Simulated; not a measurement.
# O4Zr2, revPBE: a self-consistent calculation at fixed positions

Program: an electronic-structure code (development build), plane waves with its own PAW datasets. The cell is strained, with displaced atoms. It was generated, and needn't be a real material.

## Input

Lengths are in Å, energies in eV and positions fractional. Keys for the starting density, mixing and convergence are left out.

```yaml
crystal:
  lattice:
    - [3.71809231, 0.00732832, 0.0059648]
    - [0.00732832, 3.72653988, 0.01923324]
    - [0.00860571, 0.02774873, 5.24226606]
  atoms:
    - { symbol: O, position: [0.96288621, 0.54229764, 0.04576972] }
    - { symbol: O, position: [0.96724573, 0.4647493, 0.55357733] }
    - { symbol: O, position: [0.51451225, 0.0057271, 0.44726749] }
    - { symbol: O, position: [0.48687422, 0.99338441, 0.9349084] }
    - { symbol: Zr, position: [0.01452149, 0.98766556, 0.99524434] }
    - { symbol: Zr, position: [0.48747345, 0.47967067, 0.51569366] }
kpoints:
  mp_grid: { grid: [5, 5, 4], shift: [0.0, 0.0, 0.5] }
magnetization:
  spin_polarized: false
scf:
  occupations: { method: fermi_dirac, width: 0.1057 }
  lower_state_search: "off"
hamiltonian:
  pseudopotentials: { kind: paw }
  xc: revpbe
basis:
  ecutwfc: 420
```

## Result

- Free energy: -10655.3066 eV per cell, -1775.8844 eV per atom (its zero depends on the PAW datasets)
- Energy extrapolated to zero smearing: -10655.3066 eV per cell
- Valence electrons: 48
- k-points at the start of the run: 50
- Spin: not polarised

Electrons near each atom are the smooth valence density's integral over a sphere (radii in Å: O 0.95, Zr 1.40). The spheres may overlap, only waves up to 11 Å⁻¹ are summed, and the values aren't ionic charges.

| Atom | Electrons |
|---|---|
| O 1 | 5.99 |
| O 2 | 5.94 |
| O 3 | 5.90 |
| O 4 | 5.93 |
| Zr 5 | 11.66 |
| Zr 6 | 11.36 |

Long-wave Fourier components of the smooth valence density, as its integral over the cell times exp(-iG·r), in electrons:

| h k l | d, Å | Re | Im |
|---|---|---|---|
| 0 0 1 | 5.242 | -0.03 | 1.84 |
| 0 1 0 | 3.726 | 0.37 | -0.11 |
| 1 0 0 | 3.718 | -0.19 | 1.04 |
| 0 1 1 | 3.052 | 12.5 | 3.40 |
| 1 0 1 | 3.037 | 12.5 | -1.23 |
| 1 0 -1 | 3.028 | 11.7 | -0.19 |
| 0 1 -1 | 3.022 | 11.1 | 3.99 |
| 1 1 0 | 2.637 | -6.36 | -0.62 |
| 1 -1 0 | 2.627 | -6.22 | -3.00 |
| 0 0 2 | 2.621 | 23.3 | 0.03 |
| 1 1 1 | 2.365 | 0.69 | -0.01 |
| 1 -1 -1 | 2.353 | 0.84 | -2.61 |
| 1 1 -1 | 2.347 | -0.99 | -0.43 |
| 1 -1 1 | 2.344 | 0.10 | -2.64 |

This state isn't known to be the ground state.
